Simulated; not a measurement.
# CdO, a composed functional: a self-consistent calculation at fixed positions

Program: an electronic-structure code (development build), plane waves with its own PAW datasets. The cell matches entry 9006685 of the Crystallography Open Database, at 0.963 times its volume per atom.

## Input

Lengths are in Å, energies in eV and positions fractional. Keys for the starting density, mixing and convergence are left out.

```yaml
crystal:
  lattice:
    - [0.0, 2.31842595, 2.31842595]
    - [2.31842595, 0.0, 2.31842595]
    - [2.31842595, 2.31842595, 0.0]
  atoms:
    - { symbol: Cd, position: [0.0, 0.0, 0.0] }
    - { symbol: O, position: [0.5, 0.5, 0.5] }
kpoints:
  mp_grid: { grid: [7, 7, 7], shift: [0.0, 0.0, 0.0] }
magnetization:
  spin_polarized: false
scf:
  occupations: { method: fermi_dirac }
  lower_state_search: "off"
hamiltonian:
  pseudopotentials: { kind: paw }
  xc: { exchange: r2scan, correlation: pbe }
basis:
  ecutwfc: 500
```

## Result

- Free energy: -8836.4997 eV per cell, -4418.2498 eV per atom (its zero depends on the PAW datasets)
- Energy extrapolated to zero smearing: -8836.4987 eV per cell
- Valence electrons: 26
- k-points at the start of the run: 20
- Spin: not polarised

Electrons near each atom are the smooth valence density's integral over a sphere (radii in Å: Cd 1.40, O 0.95). The spheres may overlap, only waves up to 11 Å⁻¹ are summed, and the values aren't ionic charges.

| Atom | Electrons |
|---|---|
| Cd 1 | 18.76 |
| O 2 | 5.68 |

Long-wave Fourier components of the smooth valence density, as its integral over the cell times exp(-iG·r), in electrons:

| h k l | d, Å | Re | Im |
|---|---|---|---|
| 0 0 1 | 2.677 | 8.26 | 0.00 |
| 0 1 0 | 2.677 | 8.26 | 0.00 |
| 1 0 0 | 2.677 | 8.26 | 0.00 |
| 1 1 1 | 2.677 | 8.26 | 0.00 |
| 0 1 1 | 2.318 | 14.6 | 0.00 |
| 1 0 1 | 2.318 | 14.6 | 0.00 |
| 1 1 0 | 2.318 | 14.6 | 0.00 |
| 0 1 -1 | 1.639 | 9.12 | 0.00 |
| 1 0 -1 | 1.639 | 9.12 | 0.00 |
| 1 1 2 | 1.639 | 9.12 | 0.00 |
| 1 -1 0 | 1.639 | 9.12 | 0.00 |
| 1 2 1 | 1.639 | 9.12 | 0.00 |
| 2 1 1 | 1.639 | 9.12 | 0.00 |
| 1 1 -1 | 1.398 | 3.63 | 0.00 |

This state isn't known to be the ground state.
